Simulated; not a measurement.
# BeCl, a composed functional: a self-consistent calculation at fixed positions

Program: an electronic-structure code (development build), plane waves with its own PAW datasets. The cell is a known structure type with other elements put in, then strained and with its atoms displaced. It was generated, and needn't be a real material.

## Input

Lengths are in Å, energies in eV and positions fractional. Keys for the starting density, mixing and convergence are left out.

```yaml
crystal:
  lattice:
    - [0.058783, 2.576042, 2.591392]
    - [2.614468, -0.031689, 2.681865]
    - [2.569654, 2.6217, 0.013125]
  atoms:
    - { symbol: Be, position: [0.974053, 0.981681, 0.032834] }
    - { symbol: Cl, position: [0.230431, 0.282463, 0.226885] }
kpoints:
  mp_grid: { grid: [4, 4, 4], shift: [0, 0, 0] }
magnetization:
  spin_polarized: false
scf:
  occupations: { method: gaussian, width: 0.1996 }
hamiltonian:
  pseudopotentials: { kind: paw }
  xc: { preset: r2scan0, exx: 0.18 }
basis:
  ecutwfc: 500
```

## Result

The hybrid ran on the mesh above. Its free energy and density were then corrected to a 6×6×6 mesh, by adding the change that an r2SCAN run showed between the two meshes.

- Free energy: -1175.7234 eV per cell, -587.8617 eV per atom (its zero depends on the PAW datasets)
- Valence electrons: 9
- k-points at the start of the run: 36
- Spin: not polarised

Electrons near each atom are the smooth valence density's integral over a sphere (radii in Å: Be 1.31, Cl 1.28). The spheres may overlap, only waves up to 11 Å⁻¹ are summed, and the values aren't ionic charges.

| Atom | Electrons |
|---|---|
| Be 1 | 1.69 |
| Cl 2 | 6.28 |

Long-wave Fourier components of the smooth valence density, as its integral over the cell times exp(-iG·r), in electrons:

| h k l | d, Å | Re | Im |
|---|---|---|---|
| 0 1 0 | 3.068 | -0.25 | -3.28 |
| 1 1 1 | 3.020 | 0.21 | 3.47 |
| 0 0 1 | 2.998 | 0.90 | -3.46 |
| 1 0 0 | 2.930 | 0.78 | -3.24 |
| 1 1 0 | 2.628 | -2.57 | 0.35 |
| 1 0 1 | 2.614 | -2.45 | -0.80 |
| 0 1 1 | 2.561 | -2.46 | 0.16 |
| 0 1 -1 | 1.881 | 1.04 | -0.35 |
| 1 2 1 | 1.872 | 1.07 | -0.14 |
| 1 1 2 | 1.835 | 0.94 | 0.19 |
| 2 1 1 | 1.826 | 0.89 | 0.17 |
| 1 -1 0 | 1.824 | 0.88 | 0.29 |
| 1 0 -1 | 1.798 | 0.85 | -0.02 |
| 1 2 0 | 1.610 | 0.06 | 0.45 |

This state isn't known to be the ground state.
